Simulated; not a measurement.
# Na2H2F4, r2SCAN: a self-consistent calculation at fixed positions

Program: an electronic-structure code (development build), plane waves with its own PAW datasets. The cell is a slab in vacuum. It was generated, and needn't be a real material.

## Input

Lengths are in Å, energies in eV and positions fractional. Keys for the starting density, mixing and convergence are left out.

```yaml
crystal:
  lattice:
    - [3.415066, 0.0, 0.0]
    - [-1.715079, -2.990571, 0.0]
    - [0.0, 0.0, 25.31342108]
  atoms:
    - { symbol: Na, position: [0.13527, 0.866823, 0.38123462] }
    - { symbol: Na, position: [0.451054, 0.525901, 0.57148228] }
    - { symbol: H, position: [0.780709, 0.189165, 0.4764373] }
    - { symbol: H, position: [0.112461, 0.834275, 0.66420975] }
    - { symbol: F, position: [0.788158, 0.22293, 0.42219883] }
    - { symbol: F, position: [0.125394, 0.859568, 0.61112827] }
    - { symbol: F, position: [0.479456, 0.552071, 0.33579025] }
    - { symbol: F, position: [0.773181, 0.207221, 0.52507824] }
kpoints:
  mp_grid: { grid: [6, 6, 1], shift: [0.0, 0.5, 0.0] }
magnetization:
  spin_polarized: false
scf:
  occupations: { method: cold, width: 0.0202 }
  lower_state_search: "off"
hamiltonian:
  pseudopotentials: { kind: paw }
  xc: r2scan
efield:
  axis: 3
  dipole_correction: true
basis:
  ecutwfc: 500
```

## Result

- Free energy: -6249.7580 eV per cell, -781.2198 eV per atom (its zero depends on the PAW datasets)
- Energy extrapolated to zero smearing: -6249.7581 eV per cell
- Valence electrons: 48
- k-points at the start of the run: 18
- Spin: not polarised

Electrons near each atom are the smooth valence density's integral over a sphere (radii in Å: Na 1.40, H 0.66, F 0.96). The spheres may overlap, only waves up to 11 Å⁻¹ are summed, and the values aren't ionic charges.

| Atom | Electrons |
|---|---|
| Na 1 | 8.48 |
| Na 2 | 8.48 |
| H 3 | 0.58 |
| H 4 | 0.45 |
| F 5 | 6.71 |
| F 6 | 6.67 |
| F 7 | 6.54 |
| F 8 | 6.75 |

Long-wave Fourier components of the smooth valence density, as its integral over the cell times exp(-iG·r), in electrons:

| h k l | d, Å | Re | Im |
|---|---|---|---|
| 0 0 1 | 25.313 | -38.1 | -5.25 |
| 0 0 2 | 12.657 | 14.9 | 4.26 |
| 0 0 3 | 8.438 | 6.91 | 3.19 |
| 0 0 4 | 6.328 | -16.7 | -11.2 |
| 0 0 5 | 5.063 | 14.3 | 13.4 |
| 0 0 6 | 4.219 | -6.92 | -8.91 |
| 0 0 7 | 3.616 | 1.61 | 2.60 |
| 0 0 8 | 3.164 | 0.13 | 0.21 |
| 0 1 0 | 2.991 | -1.04 | 1.23 |
| 0 1 1 | 2.970 | -0.30 | 2.24 |
| 0 1 -1 | 2.970 | 0.52 | 0.76 |
| 1 -1 0 | 2.969 | -1.01 | -2.41 |
| 1 0 0 | 2.962 | -0.98 | -0.66 |
| 1 -1 1 | 2.949 | 3.75 | 1.05 |

This state isn't known to be the ground state.
